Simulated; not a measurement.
# Y2Br2Mo2O8, a composed functional: a self-consistent calculation at fixed positions

Program: an electronic-structure code (development build), plane waves with its own PAW datasets. The cell is a known structure type with other elements put in, at an estimated volume. It was generated, and needn't be a real material.

## Input

Lengths are in Å, energies in eV and positions fractional. Keys for the starting density, mixing and convergence are left out.

```yaml
crystal:
  lattice:
    - [5.236293, 3.703204, 0.0]
    - [5.236293, -3.703204, 0.0]
    - [2.062925, 0.0, -6.693156]
  atoms:
    - { symbol: "Y", position: [0.22105, 0.22105, 0.88962] }
    - { symbol: "Y", position: [0.77895, 0.77895, 0.11038] }
    - { symbol: Br, position: [0.00979, 0.00979, 0.23778] }
    - { symbol: Br, position: [0.99021, 0.99021, 0.76222] }
    - { symbol: Mo, position: [0.36315, 0.36315, 0.2692] }
    - { symbol: Mo, position: [0.63685, 0.63685, 0.7308] }
    - { symbol: O, position: [0.2958, 0.2958, 0.5338] }
    - { symbol: O, position: [0.7042, 0.7042, 0.4662] }
    - { symbol: O, position: [0.4583, 0.4583, 0.797] }
    - { symbol: O, position: [0.5417, 0.5417, 0.203] }
    - { symbol: O, position: [0.50958, 0.88778, 0.8468] }
    - { symbol: O, position: [0.11222, 0.49042, 0.1532] }
    - { symbol: O, position: [0.49042, 0.11222, 0.1532] }
    - { symbol: O, position: [0.88778, 0.50958, 0.8468] }
kpoints:
  mp_grid: { grid: [3, 3, 3], shift: [0.5, 0.5, 0.0] }
magnetization:
  spin_polarized: false
scf:
  occupations: { method: fermi_dirac }
  lower_state_search: "off"
hamiltonian:
  pseudopotentials: { kind: paw }
  xc: { exchange: rpbe, correlation: pbe }
basis:
  ecutwfc: 420
```

## Result

- Free energy: -27784.1062 eV per cell, -1984.5790 eV per atom (its zero depends on the PAW datasets)
- Energy extrapolated to zero smearing: -27784.1062 eV per cell
- Valence electrons: 112
- k-points at the start of the run: 10
- Spin: not polarised

Electrons near each atom are the smooth valence density's integral over a sphere (radii in Å: Y 1.40, Br 1.40, Mo 1.40, O 0.95). The spheres may overlap, only waves up to 11 Å⁻¹ are summed, and the values aren't ionic charges.

| Atom | Electrons |
|---|---|
| Y 1 | 8.76 |
| Y 2 | 8.76 |
| Br 3 | 6.19 |
| Br 4 | 6.19 |
| Mo 5 | 13.98 |
| Mo 6 | 13.98 |
| O 7 | 5.72 |
| O 8 | 5.72 |
| O 9 | 5.72 |
| O 10 | 5.72 |
| O 11 | 5.72 |
| O 12 | 5.72 |
| O 13 | 5.72 |
| O 14 | 5.72 |

Long-wave Fourier components of the smooth valence density, as its integral over the cell times exp(-iG·r), in electrons:

| h k l | d, Å | Re | Im |
|---|---|---|---|
| 0 0 1 | 6.693 | 17.1 | 0.00 |
| 1 0 0 | 5.953 | -17.2 | 0.00 |
| 0 1 0 | 5.953 | -17.2 | 0.00 |
| 1 1 0 | 5.004 | -24.6 | 0.00 |
| 0 1 1 | 4.895 | -5.09 | 0.00 |
| 1 0 1 | 4.895 | -5.09 | 0.00 |
| 1 1 1 | 4.731 | 18.8 | 0.00 |
| 0 1 -1 | 4.106 | 10.4 | 0.00 |
| 1 0 -1 | 4.106 | 10.4 | 0.00 |
| 1 -1 0 | 3.703 | 44.2 | 0.00 |
| 1 1 -1 | 3.539 | -28.9 | 0.00 |
| 0 0 2 | 3.347 | -26.5 | 0.00 |
| 1 1 2 | 3.261 | -4.62 | 0.00 |
| 1 -1 1 | 3.240 | -6.87 | 0.00 |

This state isn't known to be the ground state.
